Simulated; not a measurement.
# BaSnAg2Se4, Hartree-Fock: a self-consistent calculation at fixed positions

Program: an electronic-structure code (development build), plane waves with its own PAW datasets. The cell is a known structure type with other elements put in, at an estimated volume. It was generated, and needn't be a real material.

## Input

Lengths are in Å, energies in eV and positions fractional. Keys for the starting density, mixing and convergence are left out.

```yaml
crystal:
  lattice:
    - [-3.703905, 4.218409, 3.562027]
    - [3.703905, -4.218409, 3.562027]
    - [3.703905, 4.218409, -3.562027]
  atoms:
    - { symbol: Ba, position: [0.0, 0.0, 0.0] }
    - { symbol: Sn, position: [0.5, 0.0, 0.5] }
    - { symbol: Ag, position: [0.2041, 0.5, 0.7041] }
    - { symbol: Ag, position: [0.7959, 0.5, 0.2959] }
    - { symbol: Se, position: [0.5335, 0.3959, 0.5262] }
    - { symbol: Se, position: [0.8697, 0.0073, 0.4738] }
    - { symbol: Se, position: [0.4665, 0.9927, 0.8624] }
    - { symbol: Se, position: [0.1303, 0.6041, 0.1376] }
kpoints:
  mp_grid: { grid: [2, 2, 2], shift: [0, 0, 0] }
magnetization:
  spin_polarized: false
scf:
  occupations: { method: fermi_dirac }
hamiltonian:
  pseudopotentials: { kind: paw }
  xc: hf
basis:
  ecutwfc: 420
```

## Result

The hybrid ran on the mesh above. Its free energy and density were then corrected to a 4×4×3 mesh, by adding the change that a PBE run showed between the two meshes.

- Free energy: -48640.9199 eV per cell, -6080.1150 eV per atom (its zero depends on the PAW datasets)
- Valence electrons: 126
- k-points at the start of the run: 5
- Spin: not polarised

Electrons near each atom are the smooth valence density's integral over a sphere (radii in Å: Ba 1.40, Sn 1.40, Ag 1.40, Se 1.40). The spheres may overlap, only waves up to 11 Å⁻¹ are summed, and the values aren't ionic charges.

| Atom | Electrons |
|---|---|
| Ba 1 | 7.24 |
| Sn 2 | 12.31 |
| Ag 3 | 18.05 |
| Ag 4 | 18.05 |
| Se 5 | 15.20 |
| Se 6 | 15.20 |
| Se 7 | 15.20 |
| Se 8 | 15.20 |

Long-wave Fourier components of the smooth valence density, as its integral over the cell times exp(-iG·r), in electrons:

| h k l | d, Å | Re | Im |
|---|---|---|---|
| 0 0 1 | 5.567 | -23.7 | 0.00 |
| 1 -1 0 | 5.567 | -23.7 | 0.00 |
| 0 1 -1 | 5.443 | -3.51 | 0.00 |
| 1 0 0 | 5.443 | -3.51 | 0.00 |
| 0 1 0 | 5.135 | -9.46 | 0.00 |
| 1 0 -1 | 5.135 | -9.46 | 0.00 |
| 1 -1 1 | 4.218 | -37.0 | 0.00 |
| 1 -1 -1 | 3.704 | 5.11 | 0.00 |
| 1 1 -1 | 3.562 | 2.09 | 0.00 |
| 0 1 -2 | 3.260 | 32.6 | -35.5 |
| 1 0 1 | 3.260 | 32.6 | -35.5 |
| 1 -2 1 | 3.260 | 32.6 | -35.5 |
| 2 -1 0 | 3.260 | 32.6 | 35.5 |
| 0 1 1 | 3.062 | 7.69 | 23.9 |

This state isn't known to be the ground state.
